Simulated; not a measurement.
# Pb4Cl8, PBE: a self-consistent calculation at fixed positions

Program: an electronic-structure code (development build), plane waves with its own PAW datasets. The cell matches entry 9009195 of the Crystallography Open Database, at 0.983 times its volume per atom.

## Input

Lengths are in Å, energies in eV and positions fractional. Keys for the starting density, mixing and convergence are left out.

```yaml
crystal:
  lattice:
    - [8.978859, 0.0, 0.0]
    - [0.0, 7.564912, 0.0]
    - [0.0, 0.0, 4.499373]
  atoms:
    - { symbol: Pb, position: [0.0956, 0.2617, 0.25] }
    - { symbol: Pb, position: [0.9044, 0.7383, 0.75] }
    - { symbol: Pb, position: [0.5956, 0.2383, 0.75] }
    - { symbol: Pb, position: [0.4044, 0.7617, 0.25] }
    - { symbol: Cl, position: [0.0742, 0.861, 0.25] }
    - { symbol: Cl, position: [0.9258, 0.139, 0.75] }
    - { symbol: Cl, position: [0.5742, 0.639, 0.75] }
    - { symbol: Cl, position: [0.4258, 0.361, 0.25] }
    - { symbol: Cl, position: [0.837, 0.4768, 0.25] }
    - { symbol: Cl, position: [0.163, 0.5232, 0.75] }
    - { symbol: Cl, position: [0.337, 0.0232, 0.75] }
    - { symbol: Cl, position: [0.663, 0.9768, 0.25] }
kpoints:
  mp_grid: { grid: [2, 3, 4], shift: [0.0, 0.0, 0.0] }
magnetization:
  spin_polarized: false
scf:
  occupations: { method: fermi_dirac }
  lower_state_search: "off"
hamiltonian:
  pseudopotentials: { kind: paw }
  xc: pbe
basis:
  ecutwfc: 420
```

## Result

- Free energy: -56275.3223 eV per cell, -4689.6102 eV per atom (its zero depends on the PAW datasets)
- Energy extrapolated to zero smearing: -56275.3223 eV per cell
- Valence electrons: 112
- k-points at the start of the run: 12
- Spin: not polarised

Electrons near each atom are the smooth valence density's integral over a sphere (radii in Å: Pb 1.40, Cl 1.28). The spheres may overlap, only waves up to 11 Å⁻¹ are summed, and the values aren't ionic charges.

| Atom | Electrons |
|---|---|
| Pb 1 | 11.76 |
| Pb 2 | 11.76 |
| Pb 3 | 11.76 |
| Pb 4 | 11.76 |
| Cl 5 | 6.22 |
| Cl 6 | 6.22 |
| Cl 7 | 6.22 |
| Cl 8 | 6.22 |
| Cl 9 | 6.19 |
| Cl 10 | 6.19 |
| Cl 11 | 6.19 |
| Cl 12 | 6.19 |

Long-wave Fourier components of the smooth valence density, as its integral over the cell times exp(-iG·r), in electrons:

| h k l | d, Å | Re | Im |
|---|---|---|---|
| 1 1 0 | 5.785 | -1.37 | 0.00 |
| 1 -1 0 | 5.785 | -1.37 | 0.00 |
| 2 0 0 | 4.489 | 17.4 | 0.00 |
| 1 0 1 | 4.023 | -13.5 | 0.00 |
| 1 0 -1 | 4.023 | 13.5 | 0.00 |
| 2 1 0 | 3.861 | -20.2 | 0.00 |
| 2 -1 0 | 3.861 | 20.2 | 0.00 |
| 0 2 0 | 3.783 | -21.3 | 0.00 |
| 1 1 1 | 3.552 | -17.8 | 0.00 |
| 1 1 -1 | 3.552 | 17.8 | 0.00 |
| 1 -1 1 | 3.552 | 17.8 | 0.00 |
| 1 -1 -1 | 3.552 | -17.8 | 0.00 |
| 1 2 0 | 3.486 | 6.16 | 0.00 |
| 1 -2 0 | 3.486 | -6.16 | 0.00 |

This state isn't known to be the ground state.
